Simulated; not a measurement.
# HfCs2Se6, PBE: a self-consistent calculation at fixed positions

Program: an electronic-structure code (development build), plane waves with its own PAW datasets. The cell is a known structure type with other elements put in, at an estimated volume. It was generated, and needn't be a real material.

## Input

Lengths are in Å, energies in eV and positions fractional. Keys for the starting density, mixing and convergence are left out.

```yaml
crystal:
  lattice:
    - [3.713166, 6.43139, 0.0]
    - [-3.713166, 6.43139, 0.0]
    - [0.0, 0.0, 5.810902]
  atoms:
    - { symbol: Hf, position: [0.0, 0.0, 0.0] }
    - { symbol: Cs, position: [0.3333, 0.3334, 0.692] }
    - { symbol: Cs, position: [0.6667, 0.6666, 0.308] }
    - { symbol: Se, position: [0.16, 0.68, 0.198] }
    - { symbol: Se, position: [0.16, 0.16, 0.198] }
    - { symbol: Se, position: [0.68, 0.16, 0.198] }
    - { symbol: Se, position: [0.84, 0.32, 0.802] }
    - { symbol: Se, position: [0.32, 0.84, 0.802] }
    - { symbol: Se, position: [0.84, 0.84, 0.802] }
kpoints:
  mp_grid: { grid: [3, 3, 3], shift: [0.0, 0.0, 0.0] }
magnetization:
  spin_polarized: false
scf:
  occupations: { method: fermi_dirac }
  lower_state_search: "off"
hamiltonian:
  pseudopotentials: { kind: paw }
  xc: pbe
basis:
  ecutwfc: 420
```

## Result

- Free energy: -59879.1597 eV per cell, -6653.2400 eV per atom (its zero depends on the PAW datasets)
- Energy extrapolated to zero smearing: -59878.9652 eV per cell
- Valence electrons: 140
- k-points at the start of the run: 10
- Spin: not polarised

Electrons near each atom are the smooth valence density's integral over a sphere (radii in Å: Hf 1.40, Cs 1.40, Se 1.40). The spheres may overlap, only waves up to 11 Å⁻¹ are summed, and the values aren't ionic charges.

| Atom | Electrons |
|---|---|
| Hf 1 | 24.92 |
| Cs 2 | 6.72 |
| Cs 3 | 6.72 |
| Se 4 | 14.98 |
| Se 5 | 14.98 |
| Se 6 | 14.98 |
| Se 7 | 14.98 |
| Se 8 | 14.98 |
| Se 9 | 14.98 |

Long-wave Fourier components of the smooth valence density, as its integral over the cell times exp(-iG·r), in electrons:

| h k l | d, Å | Re | Im |
|---|---|---|---|
| 0 1 0 | 6.431 | 35.4 | 0.00 |
| 1 0 0 | 6.431 | 35.4 | 0.00 |
| 1 1 0 | 6.431 | 35.4 | 0.00 |
| 0 0 1 | 5.811 | 45.8 | 0.00 |
| 0 1 1 | 4.312 | 16.9 | 0.00 |
| 0 1 -1 | 4.312 | 39.3 | 0.00 |
| 1 0 1 | 4.312 | 16.9 | 0.00 |
| 1 0 -1 | 4.312 | 39.3 | 0.00 |
| 1 1 1 | 4.312 | 39.3 | 0.00 |
| 1 1 -1 | 4.312 | 16.9 | 0.00 |
| 1 -1 0 | 3.713 | 4.18 | 0.00 |
| 1 2 0 | 3.713 | 4.18 | 0.00 |
| 2 1 0 | 3.713 | 4.18 | 0.00 |
| 0 2 0 | 3.216 | -19.0 | 0.00 |

This state isn't known to be the ground state.
